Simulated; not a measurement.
# H2O4In2, PBE: a self-consistent calculation at fixed positions

Program: an electronic-structure code (development build), plane waves with its own PAW datasets. The cell is strained, with displaced atoms. It was generated, and needn't be a real material.

## Input

Lengths are in Å, energies in eV and positions fractional. Keys for the starting density, mixing and convergence are left out.

```yaml
crystal:
  lattice:
    - [5.4074, -0.145071, 0.003083]
    - [-0.125765, 4.681353, 0.016284]
    - [0.001917, 0.011677, 3.344838]
  atoms:
    - { symbol: H, position: [0.522231, 0.24165, 0.009036] }
    - { symbol: H, position: [0.032611, 0.793756, 0.459454] }
    - { symbol: O, position: [0.611495, 0.034152, 0.07001] }
    - { symbol: O, position: [0.117949, 0.993555, 0.494115] }
    - { symbol: O, position: [0.379686, 0.486327, 0.95939] }
    - { symbol: O, position: [0.875091, 0.532317, 0.460702] }
    - { symbol: In, position: [0.982796, 0.256977, 0.989588] }
    - { symbol: In, position: [0.495263, 0.743485, 0.518075] }
kpoints:
  mp_grid: { grid: [4, 4, 5], shift: [0.0, 0.0, 0.0] }
magnetization:
  spin_polarized: false
scf:
  occupations: { method: fermi_dirac }
  lower_state_search: "off"
hamiltonian:
  pseudopotentials: { kind: paw }
  xc: pbe
basis:
  ecutwfc: 420
```

## Result

- Free energy: -13497.5578 eV per cell, -1687.1947 eV per atom (its zero depends on the PAW datasets)
- Energy extrapolated to zero smearing: -13497.5577 eV per cell
- Valence electrons: 52
- k-points at the start of the run: 42
- Spin: not polarised

Electrons near each atom are the smooth valence density's integral over a sphere (radii in Å: H 0.66, O 0.95, In 1.40). The spheres may overlap, only waves up to 11 Å⁻¹ are summed, and the values aren't ionic charges.

| Atom | Electrons |
|---|---|
| H 1 | 0.80 |
| H 2 | 0.98 |
| O 3 | 5.78 |
| O 4 | 5.81 |
| O 5 | 5.70 |
| O 6 | 5.65 |
| In 7 | 11.46 |
| In 8 | 11.58 |

Long-wave Fourier components of the smooth valence density, as the integral over the cell of the density times exp(-iG·r), in electrons:

| h k l | d, Å | Re | Im |
|---|---|---|---|
| 1 0 0 | 5.402 | -0.30 | 0.72 |
| 0 1 0 | 4.676 | -0.68 | -0.34 |
| 1 -1 0 | 3.633 | -1.01 | 13.7 |
| 1 1 0 | 3.445 | 1.38 | -13.9 |
| 0 0 1 | 3.345 | -0.43 | -0.91 |
| 1 0 1 | 2.845 | 3.58 | 0.03 |
| 1 0 -1 | 2.842 | -1.57 | 1.42 |
| 0 1 1 | 2.730 | -1.01 | -18.9 |
| 0 1 -1 | 2.712 | -0.34 | -14.6 |
| 2 0 0 | 2.701 | 15.7 | 1.67 |
| 1 -1 -1 | 2.466 | 0.01 | 7.23 |
| 1 -1 1 | 2.455 | -3.93 | 12.3 |
| 1 1 1 | 2.407 | 1.48 | 12.2 |
| 2 -1 0 | 2.395 | 0.42 | -14.9 |

This state isn't known to be the ground state.
